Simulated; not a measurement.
# PbKO6Cs2, PBEsol: a self-consistent calculation at fixed positions

Program: an electronic-structure code (development build), plane waves with its own PAW datasets. The cell is a known structure type with other elements put in, at an estimated volume. It was generated, and needn't be a real material.

## Input

Lengths are in Å, energies in eV and positions fractional. Keys for the starting density, mixing and convergence are left out.

```yaml
crystal:
  lattice:
    - [0.0, 4.670416, 4.670416]
    - [4.670416, 0.0, 4.670416]
    - [4.670416, 4.670416, 0.0]
  atoms:
    - { symbol: Pb, position: [0.0, 0.0, 0.0] }
    - { symbol: K, position: [0.5, 0.5, 0.5] }
    - { symbol: O, position: [0.765, 0.235, 0.235] }
    - { symbol: O, position: [0.235, 0.765, 0.235] }
    - { symbol: O, position: [0.235, 0.765, 0.765] }
    - { symbol: O, position: [0.765, 0.235, 0.765] }
    - { symbol: O, position: [0.235, 0.235, 0.765] }
    - { symbol: O, position: [0.765, 0.765, 0.235] }
    - { symbol: Cs, position: [0.25, 0.25, 0.25] }
    - { symbol: Cs, position: [0.75, 0.75, 0.75] }
kpoints:
  mp_grid: { grid: [4, 4, 4], shift: [0.0, 0.0, 0.0] }
magnetization:
  spin_polarized: false
scf:
  occupations: { method: fermi_dirac, width: 0.016 }
  lower_state_search: "off"
hamiltonian:
  pseudopotentials: { kind: paw }
  xc: pbesol
basis:
  ecutwfc: 420
```

## Result

- Free energy: -27795.3851 eV per cell, -2779.5385 eV per atom (its zero depends on the PAW datasets)
- Energy extrapolated to zero smearing: -27795.3690 eV per cell
- Valence electrons: 77
- k-points at the start of the run: 8
- Spin: not polarised

Electrons near each atom are the smooth valence density's integral over a sphere (radii in Å: Pb 1.40, K 1.40, O 0.95, Cs 1.40). The spheres may overlap, only waves up to 11 Å⁻¹ are summed, and the values aren't ionic charges.

| Atom | Electrons |
|---|---|
| Pb 1 | 12.15 |
| K 2 | 8.00 |
| O 3 | 5.36 |
| O 4 | 5.36 |
| O 5 | 5.36 |
| O 6 | 5.36 |
| O 7 | 5.36 |
| O 8 | 5.36 |
| Cs 9 | 6.69 |
| Cs 10 | 6.69 |

Long-wave Fourier components of the smooth valence density, as its integral over the cell times exp(-iG·r), in electrons:

| h k l | d, Å | Re | Im |
|---|---|---|---|
| 0 0 1 | 5.393 | 6.86 | 0.00 |
| 0 1 0 | 5.393 | 6.86 | 0.00 |
| 1 0 0 | 5.393 | 6.86 | 0.00 |
| 1 1 1 | 5.393 | 6.86 | 0.00 |
| 0 1 1 | 4.670 | 17.0 | 0.00 |
| 1 0 1 | 4.670 | 17.0 | 0.00 |
| 1 1 0 | 4.670 | 17.0 | 0.00 |
| 0 1 -1 | 3.303 | 11.7 | 0.00 |
| 1 0 -1 | 3.303 | 11.7 | 0.00 |
| 1 1 2 | 3.303 | 11.7 | 0.00 |
| 1 2 1 | 3.303 | 11.7 | 0.00 |
| 1 -1 0 | 3.303 | 11.7 | 0.00 |
| 2 1 1 | 3.303 | 11.7 | 0.00 |
| 0 1 2 | 2.816 | 1.40 | 0.00 |

This state isn't known to be the ground state.
